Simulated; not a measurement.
# W2Mg2, PBEsol with spin-orbit coupling: a self-consistent calculation at fixed positions

Program: an electronic-structure code (development build), plane waves with its own PAW datasets. The cell matches entry 9015083 of the Crystallography Open Database, at 0.973 times its volume per atom.

## Input

Lengths are in Å, energies in eV and positions fractional. Keys for the starting density, mixing and convergence are left out.

```yaml
crystal:
  lattice:
    - [4.636744, 0.0, 0.0]
    - [0.0, 5.607686, 0.0]
    - [0.028078, 0.0, 4.874447]
  atoms:
    - { symbol: W, position: [0.0, 0.182, 0.25], spin: 1, spin_axis: [0.00576, 0.0, 0.99998] }
    - { symbol: W, position: [0.0, 0.818, 0.75], spin: -1, spin_axis: [0.00576, 0.0, 0.99998] }
    - { symbol: Mg, position: [0.5, 0.68, 0.25] }
    - { symbol: Mg, position: [0.5, 0.32, 0.75] }
kpoints:
  mp_grid: { grid: [4, 3, 4], shift: [0.5, 0.5, 0.5] }
magnetization:
  noncollinear: true
  spin_orbit: true
scf:
  occupations: { method: fermi_dirac }
hamiltonian:
  pseudopotentials: { kind: paw_fr }
  xc: pbesol
basis:
  ecutwfc: 420
```

## Result

- Free energy: -24375.5191 eV per cell, -6093.8798 eV per atom (its zero depends on the PAW datasets)
- Energy extrapolated to zero smearing: -24375.4413 eV per cell
- Valence electrons: 48
- k-points at the start of the run: 32
- Spin: spinor wavefunctions
- Total spin moment of the cell: about (0.0, 0.0, 0.0) μB

Electrons near each atom are the smooth valence density's integral over a sphere (radii in Å: W 1.40, Mg 1.40). The spheres may overlap, only waves up to 11 Å⁻¹ are summed, and the values aren't ionic charges. The spin moments are the program's own, under a smooth weight round each atom that overlaps its neighbours', so an atom can show some of a neighbour's spin and they needn't add up to the total.

| Atom | Electrons | Spin moment (x, y, z), μB |
|---|---|---|
| W 1 | 11.80 | 1.34, 0.00, 0.00 |
| W 2 | 11.80 | -1.34, 0.00, 0.00 |
| Mg 3 | 8.66 | -0.01, 0.00, 0.00 |
| Mg 4 | 8.66 | 0.01, 0.00, 0.00 |

Long-wave Fourier components of the smooth valence density, as its integral over the cell times exp(-iG·r), in electrons:

| h k l | d, Å | Re | Im |
|---|---|---|---|
| 0 1 0 | 5.608 | 2.09 | 0.00 |
| 1 0 0 | 4.637 | 4.24 | 0.00 |
| 0 1 1 | 3.679 | -2.16 | 0.00 |
| 0 1 -1 | 3.679 | 2.16 | 0.00 |
| 1 1 0 | 3.573 | 13.7 | 0.00 |
| 1 -1 0 | 3.573 | 13.7 | 0.00 |
| 1 1 1 | 2.888 | -24.9 | 0.00 |
| 1 -1 1 | 2.888 | 24.9 | 0.00 |
| 1 1 -1 | 2.876 | 24.8 | 0.00 |
| 1 -1 -1 | 2.876 | -24.8 | 0.00 |
| 0 2 0 | 2.804 | -17.2 | 0.00 |
| 0 0 2 | 2.437 | -23.7 | 0.00 |
| 0 2 1 | 2.430 | -18.1 | 0.00 |
| 0 2 -1 | 2.430 | 18.1 | 0.00 |

This state isn't known to be the ground state.
